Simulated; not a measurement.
# PtF6Zn, PBE: a self-consistent calculation at fixed positions

Program: an electronic-structure code (development build), plane waves with its own PAW datasets. The cell matches entry 1536605 of the Crystallography Open Database, at 0.985 times its volume per atom.

## Input

Lengths are in Å, energies in eV and positions fractional. Keys for the starting density, mixing and convergence are left out.

```yaml
crystal:
  lattice:
    - [2.477142, 4.290529, 0.0]
    - [-2.477142, 4.290529, 0.0]
    - [0.0, -2.860353, 4.582882]
  atoms:
    - { symbol: Pt, position: [0.0, 0.0, 0.0] }
    - { symbol: F, position: [0.234, 0.644, 0.745] }
    - { symbol: F, position: [0.867, 0.234, 0.745] }
    - { symbol: F, position: [0.644, 0.867, 0.745] }
    - { symbol: F, position: [0.766, 0.356, 0.255] }
    - { symbol: F, position: [0.133, 0.766, 0.255] }
    - { symbol: F, position: [0.356, 0.133, 0.255] }
    - { symbol: Zn, position: [0.5, 0.5, 0.5] }
kpoints:
  mp_grid: { grid: [5, 5, 4], shift: [0.5, 0.5, 0.5] }
magnetization:
  spin_polarized: false
scf:
  occupations: { method: fermi_dirac }
  lower_state_search: "off"
hamiltonian:
  pseudopotentials: { kind: paw }
  xc: pbe
basis:
  ecutwfc: 420
```

## Result

- Free energy: -20688.4371 eV per cell, -2586.0546 eV per atom (its zero depends on the PAW datasets)
- Energy extrapolated to zero smearing: -20688.4371 eV per cell
- Valence electrons: 72
- k-points at the start of the run: 50
- Spin: not polarised

Electrons near each atom are the smooth valence density's integral over a sphere (radii in Å: Pt 1.40, F 0.96, Zn 1.40). The spheres may overlap, only waves up to 11 Å⁻¹ are summed, and the values aren't ionic charges.

| Atom | Electrons |
|---|---|
| Pt 1 | 18.14 |
| F 2 | 6.79 |
| F 3 | 6.79 |
| F 4 | 6.79 |
| F 5 | 6.79 |
| F 6 | 6.79 |
| F 7 | 6.79 |
| Zn 8 | 12.07 |

Long-wave Fourier components of the smooth valence density, as its integral over the cell times exp(-iG·r), in electrons:

| h k l | d, Å | Re | Im |
|---|---|---|---|
| 0 0 1 | 4.583 | 2.82 | 0.00 |
| 0 1 0 | 4.096 | 5.49 | 0.00 |
| 1 0 0 | 4.096 | 5.49 | 0.00 |
| 1 1 -1 | 4.096 | 5.49 | 0.00 |
| 0 1 -1 | 3.640 | 27.5 | 0.00 |
| 1 0 -1 | 3.640 | 27.5 | 0.00 |
| 1 1 0 | 3.640 | 27.5 | 0.00 |
| 0 1 1 | 2.683 | 11.9 | 0.00 |
| 1 0 1 | 2.683 | 11.9 | 0.00 |
| 1 1 -2 | 2.683 | 11.9 | 0.00 |
| 1 2 -1 | 2.477 | 3.24 | 0.00 |
| 1 -1 0 | 2.477 | 3.24 | 0.00 |
| 2 1 -1 | 2.477 | 3.24 | 0.00 |
| 0 1 -2 | 2.315 | -0.86 | 0.00 |

This state isn't known to be the ground state.
